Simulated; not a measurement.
# Zn6Ni6, r2SCAN: a self-consistent calculation at fixed positions

Program: an electronic-structure code (development build), plane waves with its own PAW datasets. The cell is a slab in vacuum. It was generated, and needn't be a real material.

## Input

Lengths are in Å, energies in eV and positions fractional. Keys for the starting density, mixing and convergence are left out.

```yaml
crystal:
  lattice:
    - [3.249, 0.0, 0.0]
    - [-0.059305, 3.788334, 0.0]
    - [0.0, 0.0, 20.980944]
  atoms:
    - { symbol: Zn, position: [0.486321, 0.973987, 0.046643] }
    - { symbol: Zn, position: [0.502326, 0.011121, 0.230095] }
    - { symbol: Zn, position: [0.533952, 0.040986, 0.408642] }
    - { symbol: Zn, position: [0.508272, 0.510935, 0.136736] }
    - { symbol: Zn, position: [0.540369, 0.536726, 0.320143] }
    - { symbol: Zn, position: [0.550939, 0.5851, 0.502355] }
    - { symbol: Ni, position: [0.0038, 0.513903, 0.049934] }
    - { symbol: Ni, position: [0.020433, 0.520409, 0.22657] }
    - { symbol: Ni, position: [0.065809, 0.527689, 0.412209] }
    - { symbol: Ni, position: [0.990796, 0.998821, 0.13872] }
    - { symbol: Ni, position: [0.044302, 0.0435, 0.323769] }
    - { symbol: Ni, position: [0.069431, 0.067631, 0.50721] }
kpoints:
  mp_grid: { grid: [6, 5, 1], shift: [0.0, 0.5, 0.0] }
magnetization:
  spin_polarized: false
scf:
  occupations: { method: gaussian, width: 0.2764 }
  lower_state_search: "off"
hamiltonian:
  pseudopotentials: { kind: paw }
  xc: r2scan
basis:
  ecutwfc: 500
```

## Result

- Free energy: -55025.4779 eV per cell, -4585.4565 eV per atom (its zero depends on the PAW datasets)
- Energy extrapolated to zero smearing: -55025.3780 eV per cell
- Valence electrons: 180
- k-points at the start of the run: 16
- Spin: not polarised

Electrons near each atom are the smooth valence density's integral over a sphere (radii in Å: Zn 1.40, Ni 1.38). The spheres may overlap, only waves up to 11 Å⁻¹ are summed, and the values aren't ionic charges.

| Atom | Electrons |
|---|---|
| Zn 1 | 11.45 |
| Zn 2 | 11.69 |
| Zn 3 | 11.72 |
| Zn 4 | 11.76 |
| Zn 5 | 11.72 |
| Zn 6 | 11.46 |
| Ni 7 | 17.63 |
| Ni 8 | 17.83 |
| Ni 9 | 17.85 |
| Ni 10 | 17.88 |
| Ni 11 | 17.87 |
| Ni 12 | 17.49 |

Long-wave Fourier components of the smooth valence density, as its integral over the cell times exp(-iG·r), in electrons:

| h k l | d, Å | Re | Im |
|---|---|---|---|
| 0 0 1 | 20.981 | -16.3 | -103 |
| 0 0 2 | 10.491 | 14.9 | -6.13 |
| 0 0 3 | 6.994 | -15.7 | -30.4 |
| 0 0 4 | 5.245 | 9.75 | -11.0 |
| 0 0 5 | 4.196 | -12.6 | -9.16 |
| 0 1 0 | 3.788 | -0.37 | 1.84 |
| 0 1 1 | 3.728 | -4.65 | 7.08 |
| 0 1 -1 | 3.728 | -7.16 | 3.87 |
| 0 1 2 | 3.563 | 3.10 | -0.27 |
| 0 1 -2 | 3.563 | -4.39 | 2.10 |
| 0 0 6 | 3.497 | 10.7 | -19.7 |
| 0 1 3 | 3.331 | -2.35 | 4.85 |
| 0 1 -3 | 3.331 | -7.23 | -5.16 |
| 1 0 0 | 3.249 | 29.8 | -10.2 |

This state isn't known to be the ground state.
